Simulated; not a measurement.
# InLu3N, PBE: a self-consistent calculation at fixed positions

Program: an electronic-structure code (development build), plane waves with its own PAW datasets. The cell is disordered. It was generated, and needn't be a real material.

## Input

Lengths are in Å, energies in eV and positions fractional. Keys for the starting density, mixing and convergence are left out.

```yaml
crystal:
  lattice:
    - [4.572411, 0.426399, -0.328358]
    - [-0.772729, 4.386704, 0.718602]
    - [0.198209, -1.134959, 5.222684]
  atoms:
    - { symbol: In, position: [0.498393, 0.53413, 0.993583] }
    - { symbol: Lu, position: [0.400299, 0.037076, 0.286778] }
    - { symbol: Lu, position: [0.953581, 0.504262, 0.370933] }
    - { symbol: Lu, position: [0.982505, 0.08779, 0.817727] }
    - { symbol: "N", position: [0.578489, 0.340579, 0.644206] }
kpoints:
  mp_grid: { grid: [4, 4, 4], shift: [0.0, 0.0, 0.5] }
magnetization:
  spin_polarized: false
scf:
  occupations: { method: fermi_dirac }
  lower_state_search: "off"
hamiltonian:
  pseudopotentials: { kind: paw }
  xc: pbe
basis:
  ecutwfc: 420
```

## Result

- Free energy: -50178.6674 eV per cell, -10035.7335 eV per atom (its zero depends on the PAW datasets)
- Energy extrapolated to zero smearing: -50178.6003 eV per cell
- Valence electrons: 93
- k-points at the start of the run: 32
- Spin: not polarised

Electrons near each atom are the smooth valence density's integral over a sphere (radii in Å: In 1.40, Lu 1.40, N 1.02). The spheres may overlap, only waves up to 11 Å⁻¹ are summed, and the values aren't ionic charges.

| Atom | Electrons |
|---|---|
| In 1 | 11.87 |
| Lu 2 | 23.09 |
| Lu 3 | 22.99 |
| Lu 4 | 22.86 |
| N 5 | 4.73 |

Long-wave Fourier components of the smooth valence density, as its integral over the cell times exp(-iG·r), in electrons:

| h k l | d, Å | Re | Im |
|---|---|---|---|
| 0 0 1 | 5.330 | -2.98 | -13.3 |
| 1 0 0 | 4.577 | 9.85 | -1.97 |
| 0 1 0 | 4.484 | 5.04 | -16.5 |
| 1 0 -1 | 3.577 | 2.27 | -17.3 |
| 0 1 -1 | 3.542 | 0.58 | -7.91 |
| 1 0 1 | 3.377 | -17.3 | 13.8 |
| 1 -1 0 | 3.366 | -6.43 | -10.2 |
| 0 1 1 | 3.331 | 15.2 | 8.58 |
| 1 1 0 | 3.062 | -6.39 | -18.5 |
| 1 -1 1 | 2.852 | 2.77 | 48.8 |
| 1 -1 -1 | 2.841 | 48.4 | -19.8 |
| 1 1 -1 | 2.753 | 29.3 | -42.8 |
| 0 0 2 | 2.665 | -19.5 | 32.3 |
| 1 1 1 | 2.566 | 20.2 | 39.1 |

This state isn't known to be the ground state.
